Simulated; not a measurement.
# SeSGe2Ni4, PBEsol: a self-consistent calculation at fixed positions

Program: an electronic-structure code (development build), plane waves with its own PAW datasets. The cell is a crystal's, with a point defect. It was generated, and needn't be a real material.

## Input

Lengths are in Å, energies in eV and positions fractional. Keys for the starting density, mixing and convergence are left out.

```yaml
crystal:
  lattice:
    - [-3.061974, -0.01474, 3.045526]
    - [3.103207, -0.012994, 3.086759]
    - [0.001746, 6.086686, -0.027734]
  atoms:
    - { symbol: Se, position: [0.039414, 0.991179, 0.469415] }
    - { symbol: S, position: [0.513499, 0.537633, 0.980097] }
    - { symbol: Ge, position: [0.955919, 0.001834, 0.021986] }
    - { symbol: Ge, position: [0.519041, 0.536098, 0.501367] }
    - { symbol: Ni, position: [0.034186, 0.396637, 0.282736] }
    - { symbol: Ni, position: [0.500879, 0.940089, 0.743795] }
    - { symbol: Ni, position: [0.923348, 0.4669, 0.781988] }
    - { symbol: Ni, position: [0.507891, 0.020062, 0.240188] }
kpoints:
  mp_grid: { grid: [4, 4, 3], shift: [0.5, 0.0, 0.0] }
magnetization:
  spin_polarized: false
scf:
  occupations: { method: fermi_dirac }
  lower_state_search: "off"
hamiltonian:
  pseudopotentials: { kind: paw }
  xc: pbesol
basis:
  ecutwfc: 420
```

## Result

- Free energy: -38035.0338 eV per cell, -4754.3792 eV per atom (its zero depends on the PAW datasets)
- Energy extrapolated to zero smearing: -38034.9797 eV per cell
- Valence electrons: 122
- k-points at the start of the run: 24
- Spin: not polarised

Electrons near each atom are the smooth valence density's integral over a sphere (radii in Å: Se 1.40, S 1.32, Ge 1.40, Ni 1.38). The spheres may overlap, only waves up to 11 Å⁻¹ are summed, and the values aren't ionic charges.

| Atom | Electrons |
|---|---|
| Se 1 | 15.27 |
| S 2 | 5.34 |
| Ge 3 | 13.03 |
| Ge 4 | 13.00 |
| Ni 5 | 17.90 |
| Ni 6 | 17.69 |
| Ni 7 | 17.68 |
| Ni 8 | 17.67 |

Long-wave Fourier components of the smooth valence density, as its integral over the cell times exp(-iG·r), in electrons:

| h k l | d, Å | Re | Im |
|---|---|---|---|
| 0 0 1 | 6.087 | -9.04 | -3.71 |
| 0 1 0 | 4.377 | 11.7 | -4.80 |
| 1 0 0 | 4.319 | 6.15 | 6.41 |
| 0 1 -1 | 3.564 | 18.7 | 6.21 |
| 0 1 1 | 3.543 | -7.24 | -9.21 |
| 1 0 -1 | 3.534 | 14.5 | 12.1 |
| 1 0 1 | 3.511 | -4.01 | 1.35 |
| 1 -1 0 | 3.082 | -16.5 | 11.9 |
| 1 1 0 | 3.066 | -17.5 | -20.9 |
| 0 0 2 | 3.043 | -20.7 | 10.1 |
| 1 -1 -1 | 2.751 | -16.0 | 7.79 |
| 1 -1 1 | 2.749 | -1.85 | -3.93 |
| 1 1 -1 | 2.748 | -17.4 | 6.88 |
| 1 1 1 | 2.728 | 2.28 | 6.13 |

This state isn't known to be the ground state.
